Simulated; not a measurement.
# ZrF6Cs2Ta, PBE: a self-consistent calculation at fixed positions

Program: an electronic-structure code (development build), plane waves with its own PAW datasets. The cell is a known structure type with other elements put in, then strained and with its atoms displaced. It was generated, and needn't be a real material.

## Input

Lengths are in Å, energies in eV and positions fractional. Keys for the starting density, mixing and convergence are left out.

```yaml
crystal:
  lattice:
    - [0.044044, 4.563538, 4.59431]
    - [4.629966, -0.026714, 4.665068]
    - [4.526775, 4.531105, 0.076476]
  atoms:
    - { symbol: Zr, position: [0.994595, 0.007516, 0.001905] }
    - { symbol: F, position: [0.792779, 0.20991, 0.211505] }
    - { symbol: F, position: [0.206216, 0.790918, 0.210796] }
    - { symbol: F, position: [0.226659, 0.785037, 0.782825] }
    - { symbol: F, position: [0.791712, 0.214029, 0.7826] }
    - { symbol: F, position: [0.202956, 0.215451, 0.785457] }
    - { symbol: F, position: [0.789325, 0.788869, 0.212645] }
    - { symbol: Cs, position: [0.252966, 0.239695, 0.249248] }
    - { symbol: Cs, position: [0.750365, 0.757636, 0.734079] }
    - { symbol: Ta, position: [0.503597, 0.491571, 0.503427] }
kpoints:
  mp_grid: { grid: [4, 4, 4], shift: [0.5, 0.5, 0.5] }
magnetization:
  spin_polarized: false
scf:
  occupations: { method: fermi_dirac }
  lower_state_search: "off"
hamiltonian:
  pseudopotentials: { kind: paw }
  xc: pbe
basis:
  ecutwfc: 420
```

## Result

- Free energy: -30311.3517 eV per cell, -3031.1352 eV per atom (its zero depends on the PAW datasets)
- Energy extrapolated to zero smearing: -30311.1341 eV per cell
- Valence electrons: 85
- k-points at the start of the run: 32
- Spin: not polarised

Electrons near each atom are the smooth valence density's integral over a sphere (radii in Å: Zr 1.40, F 0.96, Cs 1.40, Ta 1.40). The spheres may overlap, only waves up to 11 Å⁻¹ are summed, and the values aren't ionic charges.

| Atom | Electrons |
|---|---|
| Zr 1 | 11.31 |
| F 2 | 6.79 |
| F 3 | 6.77 |
| F 4 | 6.73 |
| F 5 | 6.77 |
| F 6 | 6.77 |
| F 7 | 6.76 |
| Cs 8 | 6.71 |
| Cs 9 | 6.71 |
| Ta 10 | 10.79 |

Long-wave Fourier components of the smooth valence density, as its integral over the cell times exp(-iG·r), in electrons:

| h k l | d, Å | Re | Im |
|---|---|---|---|
| 0 1 0 | 5.353 | 8.69 | -0.96 |
| 1 1 1 | 5.311 | 8.87 | -0.29 |
| 1 0 0 | 5.244 | 8.38 | 0.44 |
| 0 0 1 | 5.194 | 7.06 | 0.22 |
| 1 1 0 | 4.590 | 21.2 | -0.60 |
| 1 0 1 | 4.560 | 21.1 | -1.15 |
| 0 1 1 | 4.554 | 21.0 | -1.23 |
| 1 2 1 | 3.286 | 12.0 | 0.46 |
| 1 -1 0 | 3.244 | 11.6 | 0.83 |
| 2 1 1 | 3.237 | 12.1 | -1.35 |
| 0 1 -1 | 3.232 | 11.2 | 0.55 |
| 1 1 2 | 3.202 | 11.2 | 0.41 |
| 1 0 -1 | 3.182 | 11.0 | 0.32 |
| 1 2 0 | 2.791 | -3.07 | -0.94 |

This state isn't known to be the ground state.
